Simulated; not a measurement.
# Ir2Mn6N2, a composed functional: a self-consistent calculation at fixed positions

Program: an electronic-structure code (development build), plane waves with its own PAW datasets. The cell is a slab in vacuum. It was generated, and needn't be a real material.

## Input

Lengths are in Å, energies in eV and positions fractional. Keys for the starting density, mixing and convergence are left out.

```yaml
crystal:
  lattice:
    - [5.497903, 0.0, 0.0]
    - [-2.680596, -4.751108, 0.0]
    - [0.0, 0.0, 20.58049651]
  atoms:
    - { symbol: Ir, position: [0.100272, 0.931729, 0.41960219] }
    - { symbol: Ir, position: [0.411023, 0.578917, 0.52688627] }
    - { symbol: Mn, position: [0.055897, 0.422566, 0.42021141] }
    - { symbol: Mn, position: [0.408694, 0.071484, 0.53202166] }
    - { symbol: Mn, position: [0.581739, 0.414207, 0.41386367] }
    - { symbol: Mn, position: [0.935564, 0.100822, 0.52633115] }
    - { symbol: Mn, position: [0.573475, 0.904385, 0.41301239] }
    - { symbol: Mn, position: [0.931163, 0.606036, 0.52301799] }
    - { symbol: "N", position: [0.795699, 0.273393, 0.47411647] }
    - { symbol: "N", position: [0.085192, 0.928097, 0.58698761] }
kpoints:
  mp_grid: { grid: [4, 4, 1], shift: [0.0, 0.5, 0.0] }
magnetization:
  spin_polarized: false
scf:
  occupations: { method: fermi_dirac }
  lower_state_search: "off"
hamiltonian:
  pseudopotentials: { kind: paw }
  xc: { exchange: slater, correlation: pbe }
efield:
  axis: 3
  dipole_correction: true
  amplitude: 0.017
basis:
  ecutwfc: 420
```

## Result

- Free energy: -46757.2547 eV per cell, -4675.7255 eV per atom (its zero depends on the PAW datasets)
- Energy extrapolated to zero smearing: -46756.9298 eV per cell
- Valence electrons: 134
- k-points at the start of the run: 8
- Spin: not polarised

Electrons near each atom are the smooth valence density's integral over a sphere (radii in Å: Ir 1.40, Mn 1.40, N 1.02). The spheres may overlap, only waves up to 11 Å⁻¹ are summed, and the values aren't ionic charges.

| Atom | Electrons |
|---|---|
| Ir 1 | 15.71 |
| Ir 2 | 15.65 |
| Mn 3 | 15.21 |
| Mn 4 | 14.66 |
| Mn 5 | 14.36 |
| Mn 6 | 15.07 |
| Mn 7 | 14.28 |
| Mn 8 | 14.98 |
| N 9 | 5.23 |
| N 10 | 4.60 |

Long-wave Fourier components of the smooth valence density, as its integral over the cell times exp(-iG·r), in electrons:

| h k l | d, Å | Re | Im |
|---|---|---|---|
| 0 0 1 | 20.581 | -123 | -18.5 |
| 0 0 2 | 10.290 | 92.5 | 28.9 |
| 0 0 3 | 6.860 | -53.1 | -26.5 |
| 0 0 4 | 5.145 | 15.8 | 11.9 |
| 1 0 0 | 4.788 | 6.46 | -2.42 |
| 0 1 0 | 4.751 | 3.67 | -0.62 |
| 1 -1 0 | 4.729 | -2.80 | -4.73 |
| 1 0 1 | 4.664 | -3.38 | 3.96 |
| 1 0 -1 | 4.664 | -9.28 | 0.32 |
| 0 1 1 | 4.629 | -4.13 | 3.17 |
| 0 1 -1 | 4.629 | -1.59 | -1.33 |
| 1 -1 1 | 4.609 | 3.77 | 6.64 |
| 1 -1 -1 | 4.609 | 2.01 | 1.12 |
| 1 0 2 | 4.341 | 0.81 | -4.01 |

This state isn't known to be the ground state.
